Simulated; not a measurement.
# Ti4Ga4, HSE06: a self-consistent calculation at fixed positions

Program: an electronic-structure code (development build), plane waves with its own PAW datasets. The cell is a known structure type with other elements put in, at an estimated volume. It was generated, and needn't be a real material.

## Input

Lengths are in Å, energies in eV and positions fractional. Keys for the starting density, mixing and convergence are left out.

```yaml
crystal:
  lattice:
    - [3.538278, 0.0, 0.0]
    - [-1.769139, 3.064241, 0.0]
    - [0.0, 0.0, 11.834546]
  atoms:
    - { symbol: Ti, position: [0.33333, 0.66667, 0.125] }
    - { symbol: Ti, position: [0.66666, 0.33333, 0.625] }
    - { symbol: Ti, position: [0.33333, 0.66667, 0.375] }
    - { symbol: Ti, position: [0.66667, 0.33334, 0.875] }
    - { symbol: Ga, position: [0.0, 0.0, 0.0] }
    - { symbol: Ga, position: [0.0, 0.0, 0.5] }
    - { symbol: Ga, position: [0.66667, 0.33333, 0.25] }
    - { symbol: Ga, position: [0.33334, 0.66667, 0.75] }
kpoints:
  mp_grid: { grid: [4, 4, 1], shift: [0, 0, 0] }
magnetization:
  spin_polarized: false
scf:
  occupations: { method: fermi_dirac }
hamiltonian:
  pseudopotentials: { kind: paw }
  xc: hse06
basis:
  ecutwfc: 420
```

## Result

The hybrid ran on the mesh above. Its free energy and density were then corrected to a 6×6×2 mesh, by adding the change that a PBE run showed between the two meshes.

- Free energy: -25128.7000 eV per cell, -3141.0875 eV per atom (its zero depends on the PAW datasets)
- Valence electrons: 100
- k-points at the start of the run: 4
- Spin: not polarised

Electrons near each atom are the smooth valence density's integral over a sphere (radii in Å: Ti 1.40, Ga 1.40). The spheres may overlap, only waves up to 11 Å⁻¹ are summed, and the values aren't ionic charges.

| Atom | Electrons |
|---|---|
| Ti 1 | 11.07 |
| Ti 2 | 11.07 |
| Ti 3 | 11.07 |
| Ti 4 | 11.07 |
| Ga 5 | 12.54 |
| Ga 6 | 12.54 |
| Ga 7 | 12.53 |
| Ga 8 | 12.53 |

Long-wave Fourier components of the smooth valence density, as its integral over the cell times exp(-iG·r), in electrons:

| h k l | d, Å | Re | Im |
|---|---|---|---|
| 0 0 2 | 5.917 | -0.06 | 0.00 |
| 1 0 0 | 3.064 | -5.56 | 0.00 |
| 0 1 0 | 3.064 | -5.56 | 0.00 |
| 1 -1 0 | 3.064 | -5.56 | 0.00 |
| 0 1 1 | 2.966 | 1.96 | 0.00 |
| 0 1 -1 | 2.966 | -1.96 | 0.00 |
| 1 0 1 | 2.966 | -1.96 | 0.00 |
| 1 0 -1 | 2.966 | 1.96 | 0.00 |
| 1 -1 1 | 2.966 | 1.96 | 0.00 |
| 1 -1 -1 | 2.966 | -1.96 | 0.00 |
| 0 0 4 | 2.959 | 7.80 | 0.00 |
| 0 1 2 | 2.721 | 25.8 | 0.00 |
| 0 1 -2 | 2.721 | 25.8 | 0.00 |
| 1 0 2 | 2.721 | 25.8 | 0.00 |

This state isn't known to be the ground state.
